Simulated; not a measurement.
# Ni2P2, PBE +U with spin-orbit coupling: a self-consistent calculation at fixed positions

Program: an electronic-structure code (development build), plane waves with its own PAW datasets. The cell is a known structure type with other elements put in, then strained and with its atoms displaced. It was generated, and needn't be a real material.

## Input

Lengths are in Å, energies in eV and positions fractional. Keys for the starting density, mixing and convergence are left out.

```yaml
crystal:
  lattice:
    - [1.706147, 2.900865, -0.046211]
    - [-1.74245, 2.921825, -0.066806]
    - [0.028685, -0.090881, 4.825016]
  atoms:
    - { symbol: Ni, position: [0.965694, 0.008795, 0.008118], spin: 2, spin_axis: [0.00594, -0.01883, 0.9998] }
    - { symbol: Ni, position: [0.892172, 0.038902, 0.562649], spin: 2, spin_axis: [0.00594, -0.01883, 0.9998] }
    - { symbol: P, position: [0.290441, 0.355482, 0.323724] }
    - { symbol: P, position: [0.631281, 0.762644, 0.793221] }
kpoints:
  mp_grid: { grid: [6, 6, 4], shift: [0.0, 0.0, 0.5] }
magnetization:
  noncollinear: true
  spin_orbit: true
scf:
  occupations: { method: fermi_dirac }
hamiltonian:
  pseudopotentials: { kind: paw_fr }
  xc: pbe
  hubbard:
    sites: [{ species: Ni, l: d, u_eff: 4.31 }]
    projectors: all-electron-ortho-atomic
basis:
  ecutwfc: 420
```

## Result

- Free energy: -13187.3452 eV per cell, -3296.8363 eV per atom (its zero depends on the PAW datasets)
- Energy extrapolated to zero smearing: -13187.3176 eV per cell
- Valence electrons: 46
- k-points at the start of the run: 144
- Spin: spinor wavefunctions, with every site's spin moment under 0.01 μB

Electrons near each atom are the smooth valence density's integral over a sphere (radii in Å: Ni 1.38, P 1.39). The spheres may overlap, only waves up to 11 Å⁻¹ are summed, and the values aren't ionic charges.

| Atom | Electrons |
|---|---|
| Ni 1 | 18.55 |
| Ni 2 | 18.85 |
| P 3 | 4.79 |
| P 4 | 5.60 |

Eigenvalues of the Hubbard occupation matrices (spin and orbital together):

- Ni 1 3d: 0.80 0.80 0.85 0.85 0.93 0.93 0.94 0.94 0.96 0.96
- Ni 2 3d: 0.80 0.80 0.83 0.83 0.93 0.93 0.95 0.95 0.96 0.96

Long-wave Fourier components of the smooth valence density, as its integral over the cell times exp(-iG·r), in electrons:

| h k l | d, Å | Re | Im |
|---|---|---|---|
| 0 0 1 | 4.822 | 0.62 | 5.57 |
| 0 1 0 | 2.982 | 25.9 | -3.65 |
| 1 0 0 | 2.951 | 22.2 | 11.1 |
| 1 1 0 | 2.910 | 23.2 | 8.17 |
| 0 1 -1 | 2.571 | 2.40 | -1.95 |
| 1 1 -1 | 2.534 | 2.46 | -6.92 |
| 1 0 -1 | 2.528 | 7.74 | -6.56 |
| 1 0 1 | 2.507 | -1.39 | -1.23 |
| 0 1 1 | 2.503 | 0.94 | 7.44 |
| 1 1 1 | 2.450 | 1.20 | 0.14 |
| 0 0 2 | 2.411 | 19.2 | -8.53 |
| 0 1 -2 | 1.903 | 18.7 | 5.63 |
| 1 1 -2 | 1.892 | 13.3 | 12.1 |
| 1 0 -2 | 1.876 | 10.5 | 13.0 |

This state isn't known to be the ground state.
